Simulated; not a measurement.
# FeAlF4, a composed functional: a self-consistent calculation at fixed positions

Program: an electronic-structure code (development build), plane waves with its own PAW datasets. The cell is a crystal's, with a point defect. It was generated, and needn't be a real material.

## Input

Lengths are in Å, energies in eV and positions fractional. Keys for the starting density, mixing and convergence are left out.

```yaml
crystal:
  lattice:
    - [0.03493, -0.035038, 3.410433]
    - [3.73639, -3.138321, 1.772236]
    - [3.720209, 3.160776, -1.699292]
  atoms:
    - { symbol: Fe, position: [0.995934, 0.06611, 0.022444] }
    - { symbol: Al, position: [0.004794, 0.493297, 0.484403] }
    - { symbol: F, position: [0.98164, 0.748534, 0.713034] }
    - { symbol: F, position: [0.082927, 0.257712, 0.284106] }
    - { symbol: F, position: [0.494188, 0.476989, 0.523676] }
    - { symbol: F, position: [0.319821, 0.228193, 0.786165] }
kpoints:
  mp_grid: { grid: [4, 2, 2], shift: [0, 0, 0] }
magnetization:
  spin_polarized: false
scf:
  occupations: { method: fermi_dirac }
hamiltonian:
  pseudopotentials: { kind: paw }
  xc: { preset: r2scan0, exx: 0.2 }
total_charge: -1
basis:
  ecutwfc: 500
```

## Result

The hybrid ran on the mesh above. Its free energy and density were then corrected to a 6×4×4 mesh, by adding the change that an r2SCAN run showed between the two meshes.

- Free energy: -8256.2404 eV per cell, -1376.0401 eV per atom (its zero depends on the PAW datasets)
- Valence electrons: 48
- k-points at the start of the run: 12
- Spin: not polarised

Electrons near each atom are the smooth valence density's integral over a sphere (radii in Å: Fe 1.40, Al 1.40, F 0.96). The spheres may overlap, only waves up to 11 Å⁻¹ are summed, and the values aren't ionic charges.

| Atom | Electrons |
|---|---|
| Fe 1 | 15.95 |
| Al 2 | 5.83 |
| F 3 | 6.82 |
| F 4 | 7.00 |
| F 5 | 6.97 |
| F 6 | 6.87 |

Long-wave Fourier components of the smooth valence density, as its integral over the cell times exp(-iG·r), in electrons:

| h k l | d, Å | Re | Im |
|---|---|---|---|
| 0 0 1 | 4.810 | 4.58 | 4.95 |
| 0 1 0 | 4.781 | 5.50 | -12.5 |
| 0 1 1 | 3.728 | 12.0 | -7.07 |
| 0 1 -1 | 3.131 | 22.8 | -3.66 |
| 1 1 0 | 3.124 | 6.63 | -0.85 |
| 1 0 -1 | 3.077 | 11.9 | 4.00 |
| 1 1 -1 | 3.020 | 17.4 | -1.78 |
| 1 0 0 | 2.970 | 14.1 | -6.93 |
| 0 0 2 | 2.405 | 1.25 | -2.39 |
| 0 2 0 | 2.390 | -2.86 | -6.74 |
| 1 2 0 | 2.364 | -5.38 | -1.96 |
| 1 1 1 | 2.346 | -6.26 | -7.55 |
| 1 0 -2 | 2.330 | -4.23 | 8.05 |
| 0 1 2 | 2.315 | 8.59 | -1.28 |

This state isn't known to be the ground state.
